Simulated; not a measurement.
# Al6Zr2, r2SCAN: a self-consistent calculation at fixed positions

Program: an electronic-structure code (development build), plane waves with its own PAW datasets. The cell matches entry 2100752 of the Crystallography Open Database, at 1.049 times its volume per atom.

## Input

Lengths are in Å, energies in eV and positions fractional. Keys for the starting density, mixing and convergence are left out.

```yaml
crystal:
  lattice:
    - [0.0, 4.071334, 0.0]
    - [4.071334, 0.0, 0.0]
    - [2.035667, 2.035667, -8.781847]
  atoms:
    - { symbol: Al, position: [0.5, 0.0, 0.0] }
    - { symbol: Al, position: [0.0, 0.5, 0.0] }
    - { symbol: Al, position: [0.75, 0.25, 0.5] }
    - { symbol: Al, position: [0.25, 0.75, 0.5] }
    - { symbol: Al, position: [0.3751, 0.3751, 0.2498] }
    - { symbol: Al, position: [0.6249, 0.6249, 0.7502] }
    - { symbol: Zr, position: [0.1191, 0.1191, 0.7618] }
    - { symbol: Zr, position: [0.8809, 0.8809, 0.2382] }
kpoints:
  mp_grid: { grid: [5, 5, 2], shift: [0.0, 0.0, 0.0] }
magnetization:
  spin_polarized: false
scf:
  occupations: { method: gaussian, width: 0.1629 }
  lower_state_search: "off"
hamiltonian:
  pseudopotentials: { kind: paw }
  xc: r2scan
basis:
  ecutwfc: 500
```

## Result

- Free energy: -11636.5894 eV per cell, -1454.5737 eV per atom (its zero depends on the PAW datasets)
- Energy extrapolated to zero smearing: -11636.5746 eV per cell
- Valence electrons: 42
- k-points at the start of the run: 18
- Spin: not polarised

Electrons near each atom are the smooth valence density's integral over a sphere (radii in Å: Al 1.40, Zr 1.40). The spheres may overlap, only waves up to 11 Å⁻¹ are summed, and the values aren't ionic charges.

| Atom | Electrons |
|---|---|
| Al 1 | 2.16 |
| Al 2 | 2.16 |
| Al 3 | 2.03 |
| Al 4 | 2.03 |
| Al 5 | 2.12 |
| Al 6 | 2.12 |
| Zr 7 | 10.11 |
| Zr 8 | 10.11 |

Long-wave Fourier components of the smooth valence density, as its integral over the cell times exp(-iG·r), in electrons:

| h k l | d, Å | Re | Im |
|---|---|---|---|
| 0 0 1 | 8.782 | 1.61 | 0.00 |
| 0 0 2 | 4.391 | -13.8 | 0.00 |
| 0 1 0 | 3.966 | 9.77 | 0.00 |
| 0 1 1 | 3.966 | 9.76 | 0.00 |
| 1 0 0 | 3.966 | 9.77 | 0.00 |
| 1 0 1 | 3.966 | 9.76 | 0.00 |
| 0 1 2 | 3.343 | -7.23 | 0.00 |
| 0 1 -1 | 3.343 | -7.23 | 0.00 |
| 1 0 2 | 3.343 | -7.23 | 0.00 |
| 1 0 -1 | 3.343 | -7.23 | 0.00 |
| 0 0 3 | 2.927 | -2.55 | 0.00 |
| 1 1 1 | 2.879 | 10.3 | 0.00 |
| 1 -1 0 | 2.879 | 10.3 | 0.00 |
| 1 1 0 | 2.736 | 0.72 | 0.00 |

This state isn't known to be the ground state.
